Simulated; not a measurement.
# Ag2Bi2Se4S, Hartree-Fock: a self-consistent calculation at fixed positions

Program: an electronic-structure code (development build), plane waves with its own PAW datasets. The cell is a crystal's, with a point defect. It was generated, and needn't be a real material.

## Input

Lengths are in Å, energies in eV and positions fractional. Keys for the starting density, mixing and convergence are left out.

```yaml
crystal:
  lattice:
    - [2.515144, -5.866154, -3.597748]
    - [0.062382, 2.221515, -3.564771]
    - [5.93475, 4.102235, -0.071079]
  atoms:
    - { symbol: Ag, position: [0.985915, 0.973974, 0.986035] }
    - { symbol: Ag, position: [0.509095, 0.479595, 0.003393] }
    - { symbol: Bi, position: [0.23192, 0.284559, 0.4947] }
    - { symbol: Bi, position: [0.755314, 0.744074, 0.504302] }
    - { symbol: Se, position: [0.163445, 0.614856, 0.77032] }
    - { symbol: Se, position: [0.637583, 0.11735, 0.78462] }
    - { symbol: Se, position: [0.371102, 0.888513, 0.209593] }
    - { symbol: Se, position: [0.870556, 0.404952, 0.217259] }
    - { symbol: S, position: [0.268299, 0.13594, 0.866677] }
kpoints:
  mp_grid: { grid: [2, 3, 2], shift: [0, 0, 0] }
magnetization:
  spin_polarized: false
scf:
  occupations: { method: fermi_dirac }
hamiltonian:
  pseudopotentials: { kind: paw }
  xc: hf
total_charge: 2
basis:
  ecutwfc: 420
```

## Result

The hybrid ran on the mesh above. Its free energy and density were then corrected to a 3×5×3 mesh, by adding the change that a PBE run showed between the two meshes.

- Free energy: -62210.6042 eV per cell, -6912.2894 eV per atom (its zero depends on the PAW datasets)
- Valence electrons: 136
- k-points at the start of the run: 8
- Spin: not polarised

Electrons near each atom are the smooth valence density's integral over a sphere (radii in Å: Ag 1.40, Bi 1.40, Se 1.40, S 1.32). The spheres may overlap, only waves up to 11 Å⁻¹ are summed, and the values aren't ionic charges.

| Atom | Electrons |
|---|---|
| Ag 1 | 18.08 |
| Ag 2 | 18.00 |
| Bi 3 | 12.39 |
| Bi 4 | 12.25 |
| Se 5 | 15.41 |
| Se 6 | 14.96 |
| Se 7 | 14.93 |
| Se 8 | 14.91 |
| S 9 | 5.87 |

Long-wave Fourier components of the smooth valence density, as its integral over the cell times exp(-iG·r), in electrons:

| h k l | d, Å | Re | Im |
|---|---|---|---|
| 1 0 0 | 7.211 | -0.70 | -3.54 |
| 0 0 1 | 6.725 | 24.4 | 5.11 |
| 1 0 -1 | 5.419 | -7.70 | 0.30 |
| 1 0 1 | 4.534 | 0.43 | -0.78 |
| 0 1 1 | 4.045 | 7.33 | 2.58 |
| 0 1 0 | 3.972 | -1.07 | -1.33 |
| 2 0 0 | 3.606 | -1.84 | 1.63 |
| 1 -1 -1 | 3.604 | 9.31 | -10.1 |
| 1 1 0 | 3.565 | 6.92 | 3.72 |
| 1 1 1 | 3.456 | -1.75 | 5.05 |
| 2 0 -1 | 3.441 | -2.18 | 11.5 |
| 1 -1 0 | 3.399 | 0.35 | -2.45 |
| 0 0 2 | 3.362 | 0.95 | 2.45 |
| 1 0 -2 | 3.277 | 0.12 | 1.60 |

This state isn't known to be the ground state.
